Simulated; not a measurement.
# Pb2Tl4Zr2Se8, a composed functional: a self-consistent calculation at fixed positions

Program: an electronic-structure code (development build), plane waves with its own PAW datasets. The cell is a slab in vacuum. It was generated, and needn't be a real material.

## Input

Lengths are in Å, energies in eV and positions fractional. Keys for the starting density, mixing and convergence are left out.

```yaml
crystal:
  lattice:
    - [6.946042, 0.0, 0.0]
    - [2.152302, -8.888883, 0.0]
    - [0.0, 0.0, 23.43188754]
  atoms:
    - { symbol: Pb, position: [0.825192, 0.846657, 0.44417335] }
    - { symbol: Pb, position: [0.275029, 0.955964, 0.36275353] }
    - { symbol: Tl, position: [0.805881, 0.345449, 0.44763491] }
    - { symbol: Tl, position: [0.885969, 0.094237, 0.60260959] }
    - { symbol: Tl, position: [0.239154, 0.466479, 0.37309067] }
    - { symbol: Tl, position: [0.368558, 0.212957, 0.5289732] }
    - { symbol: Zr, position: [0.909358, 0.585478, 0.60014844] }
    - { symbol: Zr, position: [0.357054, 0.712363, 0.52718297] }
    - { symbol: Se, position: [0.148692, 0.762725, 0.62946134] }
    - { symbol: Se, position: [0.609067, 0.448022, 0.56406783] }
    - { symbol: Se, position: [0.097097, 0.564456, 0.49402634] }
    - { symbol: Se, position: [0.621723, 0.836784, 0.55768992] }
    - { symbol: Se, position: [0.571686, 0.154791, 0.3943331] }
    - { symbol: Se, position: [0.140964, 0.304611, 0.63724647] }
    - { symbol: Se, position: [0.523368, 0.65571, 0.41823879] }
    - { symbol: Se, position: [0.095601, 0.003483, 0.49290957] }
kpoints:
  mp_grid: { grid: [3, 2, 1], shift: [0.0, 0.0, 0.0] }
magnetization:
  spin_polarized: false
scf:
  occupations: { method: fermi_dirac }
  lower_state_search: "off"
hamiltonian:
  pseudopotentials: { kind: paw }
  xc: { exchange: slater, correlation: pbe }
efield:
  axis: 3
  dipole_correction: true
  amplitude: 0.281
basis:
  ecutwfc: 420
```

## Result

- Free energy: -118042.4341 eV per cell, -7377.6521 eV per atom (its zero depends on the PAW datasets)
- Energy extrapolated to zero smearing: -118042.3988 eV per cell
- Valence electrons: 232
- k-points at the start of the run: 4
- Spin: not polarised

Electrons near each atom are the smooth valence density's integral over a sphere (radii in Å: Pb 1.40, Tl 1.40, Zr 1.40, Se 1.40). The spheres may overlap, only waves up to 11 Å⁻¹ are summed, and the values aren't ionic charges.

| Atom | Electrons |
|---|---|
| Pb 1 | 11.86 |
| Pb 2 | 11.79 |
| Tl 3 | 11.14 |
| Tl 4 | 11.14 |
| Tl 5 | 11.14 |
| Tl 6 | 11.14 |
| Zr 7 | 9.74 |
| Zr 8 | 9.93 |
| Se 9 | 14.92 |
| Se 10 | 14.91 |
| Se 11 | 14.99 |
| Se 12 | 15.02 |
| Se 13 | 14.76 |
| Se 14 | 14.80 |
| Se 15 | 14.87 |
| Se 16 | 14.85 |

Long-wave Fourier components of the smooth valence density, as its integral over the cell times exp(-iG·r), in electrons:

| h k l | d, Å | Re | Im |
|---|---|---|---|
| 0 0 1 | 23.432 | -196 | 6.93 |
| 0 0 2 | 11.716 | 109 | -10.5 |
| 0 1 0 | 8.889 | -7.09 | 14.0 |
| 0 1 1 | 8.311 | 5.00 | -22.4 |
| 0 1 -1 | 8.311 | 8.58 | -6.67 |
| 0 0 3 | 7.811 | -17.5 | 9.45 |
| 0 1 2 | 7.081 | -2.07 | 25.5 |
| 0 1 -2 | 7.081 | -9.03 | 4.85 |
| 1 0 0 | 6.751 | 3.51 | -17.1 |
| 1 0 1 | 6.487 | -0.61 | 33.1 |
| 1 0 -1 | 6.487 | -0.63 | -16.4 |
| 1 1 0 | 6.114 | 6.14 | 1.83 |
| 1 1 1 | 5.916 | -4.15 | -2.29 |
| 1 1 -1 | 5.916 | -8.97 | 0.65 |

This state isn't known to be the ground state.
